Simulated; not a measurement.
# Cs2FeCl6Zr, PBE: a self-consistent calculation at fixed positions

Program: an electronic-structure code (development build), plane waves with its own PAW datasets. The cell is a known structure type with other elements put in, then strained and with its atoms displaced. It was generated, and needn't be a real material.

## Input

Lengths are in Å, energies in eV and positions fractional. Keys for the starting density, mixing and convergence are left out.

```yaml
crystal:
  lattice:
    - [-0.046671, 5.07094, 5.064989]
    - [5.031053, -0.012558, 5.030877]
    - [5.027538, 5.033313, -0.009043]
  atoms:
    - { symbol: Cs, position: [0.748291, 0.758252, 0.745835] }
    - { symbol: Cs, position: [0.252055, 0.251209, 0.255648] }
    - { symbol: Fe, position: [0.00384, 0.000614, 0.001297] }
    - { symbol: Cl, position: [0.777851, 0.760289, 0.229057] }
    - { symbol: Cl, position: [0.223828, 0.232335, 0.778064] }
    - { symbol: Cl, position: [0.226236, 0.776827, 0.761886] }
    - { symbol: Cl, position: [0.779456, 0.225091, 0.224306] }
    - { symbol: Cl, position: [0.76795, 0.234762, 0.767164] }
    - { symbol: Cl, position: [0.223314, 0.76863, 0.236206] }
    - { symbol: Zr, position: [0.501011, 0.49558, 0.500313] }
kpoints:
  mp_grid: { grid: [3, 3, 3], shift: [0.5, 0.5, 0.0] }
magnetization:
  spin_polarized: false
scf:
  occupations: { method: fermi_dirac }
  lower_state_search: "off"
hamiltonian:
  pseudopotentials: { kind: paw }
  xc: pbe
basis:
  ecutwfc: 420
```

## Result

- Free energy: -26495.2720 eV per cell, -2649.5272 eV per atom (its zero depends on the PAW datasets)
- Energy extrapolated to zero smearing: -26495.1098 eV per cell
- Valence electrons: 88
- k-points at the start of the run: 14
- Spin: not polarised

Electrons near each atom are the smooth valence density's integral over a sphere (radii in Å: Cs 1.40, Fe 1.40, Cl 1.28, Zr 1.40). The spheres may overlap, only waves up to 11 Å⁻¹ are summed, and the values aren't ionic charges.

| Atom | Electrons |
|---|---|
| Cs 1 | 6.70 |
| Cs 2 | 6.70 |
| Fe 3 | 15.90 |
| Cl 4 | 6.26 |
| Cl 5 | 6.28 |
| Cl 6 | 6.26 |
| Cl 7 | 6.29 |
| Cl 8 | 6.26 |
| Cl 9 | 6.28 |
| Zr 10 | 9.77 |

Long-wave Fourier components of the smooth valence density, as its integral over the cell times exp(-iG·r), in electrons:

| h k l | d, Å | Re | Im |
|---|---|---|---|
| 1 0 0 | 5.882 | 10.4 | -0.29 |
| 0 1 0 | 5.829 | 9.41 | -0.32 |
| 0 0 1 | 5.824 | 8.87 | -0.09 |
| 1 1 1 | 5.810 | 9.28 | -0.68 |
| 1 0 1 | 5.058 | 22.4 | -0.67 |
| 0 1 1 | 5.052 | 22.5 | -0.16 |
| 1 1 0 | 5.052 | 22.5 | -0.11 |
| 1 -1 0 | 3.592 | 19.5 | -0.74 |
| 1 0 -1 | 3.588 | 19.6 | 0.51 |
| 2 1 1 | 3.583 | 19.4 | -1.16 |
| 0 1 -1 | 3.566 | 19.1 | -0.75 |
| 1 2 1 | 3.557 | 19.1 | -1.01 |
| 1 1 2 | 3.557 | 19.1 | -1.49 |
| 2 0 1 | 3.064 | 6.13 | -0.72 |

This state isn't known to be the ground state.
